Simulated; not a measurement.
# SrBi2O6, PBE: a self-consistent calculation at fixed positions

Program: an electronic-structure code (development build), plane waves with its own PAW datasets. The cell is strained, with displaced atoms. It was generated, and needn't be a real material.

## Input

Lengths are in Å, energies in eV and positions fractional. Keys for the starting density, mixing and convergence are left out.

```yaml
crystal:
  lattice:
    - [2.790868, 4.831826, 0.014003]
    - [-2.795192, 4.834323, -0.064346]
    - [0.075512, -0.028013, 5.236597]
  atoms:
    - { symbol: Sr, position: [0.032701, 0.931339, 0.971176] }
    - { symbol: Bi, position: [0.305481, 0.327221, 0.502043] }
    - { symbol: Bi, position: [0.685917, 0.625373, 0.510584] }
    - { symbol: O, position: [0.62365, 0.383659, 0.251019] }
    - { symbol: O, position: [0.98784, 0.628297, 0.271922] }
    - { symbol: O, position: [0.372045, 0.035397, 0.264133] }
    - { symbol: O, position: [0.984595, 0.337855, 0.762846] }
    - { symbol: O, position: [0.34764, 0.67783, 0.72985] }
    - { symbol: O, position: [0.637038, 0.980835, 0.716001] }
kpoints:
  mp_grid: { grid: [4, 4, 4], shift: [0.5, 0.0, 0.0] }
magnetization:
  spin_polarized: false
scf:
  occupations: { method: fermi_dirac }
  lower_state_search: "off"
hamiltonian:
  pseudopotentials: { kind: paw }
  xc: pbe
basis:
  ecutwfc: 420
```

## Result

- Free energy: -31736.8739 eV per cell, -3526.3193 eV per atom (its zero depends on the PAW datasets)
- Energy extrapolated to zero smearing: -31736.8729 eV per cell
- Valence electrons: 76
- k-points at the start of the run: 32
- Spin: not polarised

Electrons near each atom are the smooth valence density's integral over a sphere (radii in Å: Sr 1.40, Bi 1.40, O 0.95). The spheres may overlap, only waves up to 11 Å⁻¹ are summed, and the values aren't ionic charges.

| Atom | Electrons |
|---|---|
| Sr 1 | 8.29 |
| Bi 2 | 13.07 |
| Bi 3 | 13.11 |
| O 4 | 5.57 |
| O 5 | 5.64 |
| O 6 | 5.67 |
| O 7 | 5.59 |
| O 8 | 5.68 |
| O 9 | 5.61 |

Long-wave Fourier components of the smooth valence density, as its integral over the cell times exp(-iG·r), in electrons:

| h k l | d, Å | Re | Im |
|---|---|---|---|
| 0 0 1 | 5.235 | -18.5 | 2.06 |
| 0 1 0 | 4.837 | -8.86 | 0.99 |
| 1 0 0 | 4.834 | -4.77 | -1.13 |
| 1 1 0 | 4.833 | -8.98 | -2.20 |
| 0 1 -1 | 3.607 | 17.3 | -0.24 |
| 1 0 1 | 3.586 | 13.1 | 0.76 |
| 1 1 -1 | 3.570 | 13.2 | -0.94 |
| 1 1 1 | 3.533 | 18.0 | 4.31 |
| 1 0 -1 | 3.518 | 13.0 | -2.57 |
| 0 1 1 | 3.501 | 12.0 | 5.15 |
| 1 -1 0 | 2.792 | 5.60 | -4.68 |
| 1 2 0 | 2.792 | 2.84 | 9.02 |
| 2 1 0 | 2.790 | 7.99 | 1.52 |
| 0 0 2 | 2.617 | -6.39 | 0.14 |

This state isn't known to be the ground state.
